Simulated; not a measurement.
# CoSe4SnCu2, PBE with spin-orbit coupling: a self-consistent calculation at fixed positions

Program: an electronic-structure code (development build), plane waves with its own PAW datasets. The cell is strained, with displaced atoms. It was generated, and needn't be a real material.

## Input

Lengths are in Å, energies in eV and positions fractional. Keys for the starting density, mixing and convergence are left out.

```yaml
crystal:
  lattice:
    - [-0.063552, 5.461977, 0.057961]
    - [5.727872, -0.063552, 0.083314]
    - [2.748997, 2.641357, -5.775154]
  atoms:
    - { symbol: Co, position: [0.966611, 0.974018, 0.029423], spin: 3, spin_axis: [0.39725, 0.3817, -0.83456] }
    - { symbol: Se, position: [0.414296, 0.407316, 0.706656] }
    - { symbol: Se, position: [0.646293, 0.103902, 0.239095] }
    - { symbol: Se, position: [0.866587, 0.906018, 0.748541] }
    - { symbol: Se, position: [0.115946, 0.630073, 0.258394] }
    - { symbol: Sn, position: [0.524928, 0.479134, 0.992504] }
    - { symbol: Cu, position: [0.739238, 0.266907, 0.481111], spin: 1, spin_axis: [0.39725, 0.3817, -0.83456] }
    - { symbol: Cu, position: [0.270592, 0.73606, 0.51774], spin: 1, spin_axis: [0.39725, 0.3817, -0.83456] }
kpoints:
  mp_grid: { grid: [4, 4, 3], shift: [0.0, 0.0, 0.0] }
magnetization:
  noncollinear: true
  spin_orbit: true
scf:
  occupations: { method: fermi_dirac }
hamiltonian:
  pseudopotentials: { kind: paw_fr }
  xc: pbe
basis:
  ecutwfc: 420
```

## Result

- Free energy: -46281.4824 eV per cell, -5785.1853 eV per atom (its zero depends on the PAW datasets)
- Energy extrapolated to zero smearing: -46281.4236 eV per cell
- Valence electrons: 133
- k-points at the start of the run: 48
- Spin: spinor wavefunctions
- Total spin moment of the cell: about (1.7, 1.0, -1.6) μB

Electrons near each atom are the smooth valence density's integral over a sphere (radii in Å: Co 1.39, Se 1.40, Sn 1.40, Cu 1.40). The spheres may overlap, only waves up to 11 Å⁻¹ are summed, and the values aren't ionic charges. The spin moments are the program's own, under a smooth weight round each atom that overlaps its neighbours', so an atom can show some of a neighbour's spin and they needn't add up to the total.

| Atom | Electrons | Spin moment (x, y, z), μB |
|---|---|---|
| Co 1 | 16.56 | 1.26, 0.76, -1.17 |
| Se 2 | 15.28 | 0.03, 0.02, -0.03 |
| Se 3 | 15.34 | 0.05, 0.03, -0.05 |
| Se 4 | 15.10 | 0.05, 0.03, -0.05 |
| Se 5 | 15.07 | 0.05, 0.03, -0.04 |
| Sn 6 | 12.37 | 0.01, 0.00, -0.01 |
| Cu 7 | 18.67 | 0.04, 0.03, -0.04 |
| Cu 8 | 18.64 | 0.04, 0.02, -0.04 |

Long-wave Fourier components of the smooth valence density, as its integral over the cell times exp(-iG·r), in electrons:

| h k l | d, Å | Re | Im |
|---|---|---|---|
| 0 0 1 | 5.843 | -11.7 | -2.86 |
| 0 1 0 | 5.201 | 1.94 | 2.85 |
| 0 1 1 | 5.083 | 9.05 | -2.54 |
| 1 0 0 | 4.987 | -0.26 | 9.86 |
| 1 0 1 | 4.907 | 11.6 | 0.30 |
| 1 -1 0 | 3.998 | -8.08 | 3.32 |
| 1 1 1 | 3.906 | -8.15 | 8.38 |
| 1 -1 1 | 3.307 | 46.6 | 40.9 |
| 1 1 0 | 3.301 | 57.6 | 48.2 |
| 1 -1 -1 | 3.292 | 48.1 | -45.0 |
| 0 1 -1 | 3.265 | 12.5 | 5.33 |
| 1 0 -1 | 3.203 | 6.09 | 12.7 |
| 1 1 2 | 3.196 | 50.8 | -45.3 |
| 0 1 2 | 3.178 | 0.94 | -4.23 |

This state isn't known to be the ground state.
